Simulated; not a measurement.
# GaNi2Hf, PBE with spin-orbit coupling: a self-consistent calculation at fixed positions

Program: an electronic-structure code (development build), plane waves with its own PAW datasets. The cell matches entry 1523077 of the Crystallography Open Database, at 0.979 times its volume per atom.

## Input

Lengths are in Å, energies in eV and positions fractional. Keys for the starting density, mixing and convergence are left out.

```yaml
crystal:
  lattice:
    - [0.0, 3.001222, 3.001222]
    - [3.001222, 0.0, 3.001222]
    - [3.001222, 3.001222, 0.0]
  atoms:
    - { symbol: Ga, position: [0.0, 0.0, 0.0] }
    - { symbol: Ni, position: [0.25, 0.25, 0.25] }
    - { symbol: Ni, position: [0.75, 0.75, 0.75] }
    - { symbol: Hf, position: [0.5, 0.5, 0.5] }
kpoints:
  mp_grid: { grid: [5, 5, 5], shift: [0.0, 0.0, 0.0] }
magnetization:
  noncollinear: true
  spin_orbit: true
scf:
  occupations: { method: fermi_dirac }
hamiltonian:
  pseudopotentials: { kind: paw_fr }
  xc: pbe
basis:
  ecutwfc: 420
```

## Result

- Free energy: -31205.3162 eV per cell, -7801.3291 eV per atom (its zero depends on the PAW datasets)
- Energy extrapolated to zero smearing: -31205.2666 eV per cell
- Valence electrons: 75
- k-points at the start of the run: 10
- Spin: spinor wavefunctions, with every site's spin moment under 0.01 μB

Electrons near each atom are the smooth valence density's integral over a sphere (radii in Å: Ga 1.40, Ni 1.38, Hf 1.40). The spheres may overlap, only waves up to 11 Å⁻¹ are summed, and the values aren't ionic charges.

| Atom | Electrons |
|---|---|
| Ga 1 | 12.48 |
| Ni 2 | 18.01 |
| Ni 3 | 18.01 |
| Hf 4 | 24.31 |

Long-wave Fourier components of the smooth valence density, as its integral over the cell times exp(-iG·r), in electrons:

| h k l | d, Å | Re | Im |
|---|---|---|---|
| 0 1 0 | 3.466 | -9.17 | 0.00 |
| 1 0 0 | 3.466 | -9.17 | 0.00 |
| 1 1 1 | 3.466 | -9.17 | 0.00 |
| 0 0 1 | 3.466 | -9.17 | 0.00 |
| 0 1 1 | 3.001 | -0.80 | 0.00 |
| 1 0 1 | 3.001 | -0.80 | 0.00 |
| 1 1 0 | 3.001 | -0.80 | 0.00 |
| 1 1 2 | 2.122 | 42.1 | 0.00 |
| 1 -1 0 | 2.122 | 42.1 | 0.00 |
| 0 1 -1 | 2.122 | 42.1 | 0.00 |
| 1 0 -1 | 2.122 | 42.1 | 0.00 |
| 1 2 1 | 2.122 | 42.1 | 0.00 |
| 2 1 1 | 2.122 | 42.1 | 0.00 |
| 0 2 1 | 1.810 | -4.30 | 0.00 |

This state isn't known to be the ground state.
